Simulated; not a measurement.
# F2Mo6S6, PBE: a self-consistent calculation at fixed positions

Program: an electronic-structure code (development build), plane waves with its own PAW datasets. The cell is a slab in vacuum. It was generated, and needn't be a real material.

## Input

Lengths are in Å, energies in eV and positions fractional. Keys for the starting density, mixing and convergence are left out.

```yaml
crystal:
  lattice:
    - [8.12514, 0.0, 0.0]
    - [-0.682314, 6.036029, 0.0]
    - [0.0, 0.0, 15.41337]
  atoms:
    - { symbol: F, position: [0.922673, 0.185313, 0.143133] }
    - { symbol: F, position: [0.555106, 0.818322, 0.142286] }
    - { symbol: Mo, position: [0.133057, 0.429277, 0.235022] }
    - { symbol: Mo, position: [0.219613, 0.22438, 0.104338] }
    - { symbol: Mo, position: [0.058935, 0.556857, 0.088617] }
    - { symbol: Mo, position: [0.365286, 0.588116, 0.050217] }
    - { symbol: Mo, position: [0.262481, 0.790231, 0.187177] }
    - { symbol: Mo, position: [0.423783, 0.448009, 0.200174] }
    - { symbol: S, position: [0.291625, 0.145115, 0.237535] }
    - { symbol: S, position: [0.667212, 0.390026, 0.266487] }
    - { symbol: S, position: [0.995551, 0.722733, 0.214795] }
    - { symbol: S, position: [0.205614, 0.8657, 0.047261] }
    - { symbol: S, position: [0.824658, 0.632965, 0.025232] }
    - { symbol: S, position: [0.493105, 0.276933, 0.074393] }
kpoints:
  mp_grid: { grid: [3, 3, 1], shift: [0.5, 0.0, 0.0] }
magnetization:
  spin_polarized: false
scf:
  occupations: { method: fermi_dirac }
  lower_state_search: "off"
hamiltonian:
  pseudopotentials: { kind: paw }
  xc: pbe
basis:
  ecutwfc: 420
```

## Result

- Free energy: -36758.7045 eV per cell, -2625.6217 eV per atom (its zero depends on the PAW datasets)
- Energy extrapolated to zero smearing: -36758.4919 eV per cell
- Valence electrons: 134
- k-points at the start of the run: 5
- Spin: not polarised

Electrons near each atom are the smooth valence density's integral over a sphere (radii in Å: F 0.96, Mo 1.40, S 1.32). The spheres may overlap, only waves up to 11 Å⁻¹ are summed, and the values aren't ionic charges.

| Atom | Electrons |
|---|---|
| F 1 | 6.58 |
| F 2 | 6.59 |
| Mo 3 | 13.44 |
| Mo 4 | 13.51 |
| Mo 5 | 13.48 |
| Mo 6 | 13.17 |
| Mo 7 | 13.49 |
| Mo 8 | 13.60 |
| S 9 | 6.23 |
| S 10 | 5.15 |
| S 11 | 5.79 |
| S 12 | 6.03 |
| S 13 | 5.20 |
| S 14 | 5.67 |

Long-wave Fourier components of the smooth valence density, as its integral over the cell times exp(-iG·r), in electrons:

| h k l | d, Å | Re | Im |
|---|---|---|---|
| 0 0 1 | 15.413 | 72.3 | -92.2 |
| 1 0 0 | 8.074 | 1.56 | -49.7 |
| 0 0 2 | 7.707 | -18.2 | -73.9 |
| 1 0 1 | 7.152 | -34.3 | -28.5 |
| 1 0 -1 | 7.152 | 36.7 | -26.3 |
| 0 1 0 | 6.036 | -35.3 | 1.45 |
| 0 1 1 | 5.620 | -21.2 | 29.7 |
| 0 1 -1 | 5.620 | -13.6 | -16.7 |
| 1 0 2 | 5.575 | -30.5 | 6.83 |
| 1 0 -2 | 5.575 | 30.8 | 10.1 |
| 0 0 3 | 5.138 | -28.3 | -12.5 |
| 1 -1 0 | 5.118 | -0.83 | 9.78 |
| 1 -1 1 | 4.857 | 7.85 | 7.98 |
| 1 -1 -1 | 4.857 | -8.69 | 6.42 |

This state isn't known to be the ground state.
